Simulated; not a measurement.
# Sn2Zr6, a composed functional: a self-consistent calculation at fixed positions

Program: an electronic-structure code (development build), plane waves with its own PAW datasets. The cell matches entry 1528001 of the Crystallography Open Database, at 0.977 times its volume per atom.

## Input

Lengths are in Å, energies in eV and positions fractional. Keys for the starting density, mixing and convergence are left out.

```yaml
crystal:
  lattice:
    - [5.585874, 0.0, 0.0]
    - [0.0, 5.585874, 0.0]
    - [0.0, 0.0, 5.585874]
  atoms:
    - { symbol: Sn, position: [0.0, 0.0, 0.0] }
    - { symbol: Sn, position: [0.5, 0.5, 0.5] }
    - { symbol: Zr, position: [0.25, 0.0, 0.5] }
    - { symbol: Zr, position: [0.5, 0.75, 0.0] }
    - { symbol: Zr, position: [0.75, 0.0, 0.5] }
    - { symbol: Zr, position: [0.5, 0.25, 0.0] }
    - { symbol: Zr, position: [0.0, 0.5, 0.75] }
    - { symbol: Zr, position: [0.0, 0.5, 0.25] }
kpoints:
  mp_grid: { grid: [3, 3, 3], shift: [0.0, 0.0, 0.0] }
magnetization:
  spin_polarized: false
scf:
  occupations: { method: cold, width: 0.0189 }
  lower_state_search: "off"
hamiltonian:
  pseudopotentials: { kind: paw }
  xc: { exchange: { b88: 0.32, rpw86: 0.68 }, correlation: vwn5 }
basis:
  ecutwfc: 420
```

## Result

- Free energy: -37804.7940 eV per cell, -4725.5992 eV per atom (its zero depends on the PAW datasets)
- Energy extrapolated to zero smearing: -37804.7938 eV per cell
- Valence electrons: 100
- k-points at the start of the run: 4
- Spin: not polarised

Electrons near each atom are the smooth valence density's integral over a sphere (radii in Å: Sn 1.40, Zr 1.40). The spheres may overlap, only waves up to 11 Å⁻¹ are summed, and the values aren't ionic charges.

| Atom | Electrons |
|---|---|
| Sn 1 | 12.53 |
| Sn 2 | 12.53 |
| Zr 3 | 10.20 |
| Zr 4 | 10.20 |
| Zr 5 | 10.20 |
| Zr 6 | 10.20 |
| Zr 7 | 10.20 |
| Zr 8 | 10.20 |

Long-wave Fourier components of the smooth valence density, as its integral over the cell times exp(-iG·r), in electrons:

| h k l | d, Å | Re | Im |
|---|---|---|---|
| 0 1 1 | 3.950 | 4.39 | 0.00 |
| 0 1 -1 | 3.950 | 4.39 | 0.00 |
| 1 0 1 | 3.950 | 4.39 | 0.00 |
| 1 0 -1 | 3.950 | 4.39 | 0.00 |
| 1 1 0 | 3.950 | 4.39 | 0.00 |
| 1 -1 0 | 3.950 | 4.39 | 0.00 |
| 0 0 2 | 2.793 | 26.7 | 0.00 |
| 0 2 0 | 2.793 | 26.7 | 0.00 |
| 2 0 0 | 2.793 | 26.7 | 0.00 |
| 0 1 2 | 2.498 | 18.5 | 0.00 |
| 0 1 -2 | 2.498 | 18.5 | 0.00 |
| 0 2 1 | 2.498 | -18.5 | 0.00 |
| 0 2 -1 | 2.498 | -18.5 | 0.00 |
| 1 0 2 | 2.498 | -18.5 | 0.00 |

This state isn't known to be the ground state.
